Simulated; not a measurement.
# Mo2Te4, HSE06: a self-consistent calculation at fixed positions

Program: an electronic-structure code (development build), plane waves with its own PAW datasets. The cell is strained, with displaced atoms. It was generated, and needn't be a real material.

## Input

Lengths are in Å, energies in eV and positions fractional. Keys for the starting density, mixing and convergence are left out.

```yaml
crystal:
  lattice:
    - [1.714817, 3.110174, -0.01715]
    - [-1.734935, 3.121789, -0.101212]
    - [0.33357, -0.271171, 14.180913]
  atoms:
    - { symbol: Mo, position: [0.395395, 0.280681, 0.249767] }
    - { symbol: Mo, position: [0.708519, 0.630864, 0.745143] }
    - { symbol: Te, position: [0.346811, 0.286556, 0.623684] }
    - { symbol: Te, position: [0.651202, 0.670998, 0.133658] }
    - { symbol: Te, position: [0.385571, 0.306368, 0.877451] }
    - { symbol: Te, position: [0.709178, 0.644428, 0.370682] }
kpoints:
  mp_grid: { grid: [4, 4, 1], shift: [0, 0, 0] }
magnetization:
  spin_polarized: false
scf:
  occupations: { method: gaussian, width: 0.0139 }
hamiltonian:
  pseudopotentials: { kind: paw }
  xc: hse06
basis:
  ecutwfc: 420
```

## Result

The hybrid ran on the mesh above. Its free energy and density were then corrected to a 6×6×2 mesh, by adding the change that a PBE run showed between the two meshes.

- Free energy: -37854.2332 eV per cell, -6309.0389 eV per atom (its zero depends on the PAW datasets)
- Valence electrons: 92
- k-points at the start of the run: 10
- Spin: not polarised

Electrons near each atom are the smooth valence density's integral over a sphere (radii in Å: Mo 1.40, Te 1.40). The spheres may overlap, only waves up to 11 Å⁻¹ are summed, and the values aren't ionic charges.

| Atom | Electrons |
|---|---|
| Mo 1 | 12.93 |
| Mo 2 | 12.68 |
| Te 3 | 14.28 |
| Te 4 | 14.37 |
| Te 5 | 14.17 |
| Te 6 | 14.28 |

Long-wave Fourier components of the smooth valence density, as its integral over the cell times exp(-iG·r), in electrons:

| h k l | d, Å | Re | Im |
|---|---|---|---|
| 0 0 1 | 14.161 | -0.63 | -1.14 |
| 0 0 2 | 7.080 | -26.4 | -0.74 |
| 0 0 3 | 4.720 | 0.50 | 2.98 |
| 0 0 4 | 3.540 | -24.4 | 2.58 |
| 1 1 0 | 3.114 | -28.0 | 0.24 |
| 1 1 -1 | 3.066 | 12.8 | 1.20 |
| 0 1 0 | 3.022 | -22.6 | -4.29 |
| 1 1 1 | 3.018 | -5.93 | 0.87 |
| 1 0 0 | 3.009 | -28.6 | 5.60 |
| 0 1 -1 | 2.993 | -10.5 | 0.43 |
| 1 0 1 | 2.958 | 6.62 | 0.94 |
| 1 0 -1 | 2.929 | -12.8 | -1.55 |
| 0 1 1 | 2.920 | 11.0 | 0.47 |
| 1 1 -2 | 2.891 | 10.7 | -0.32 |

This state isn't known to be the ground state.
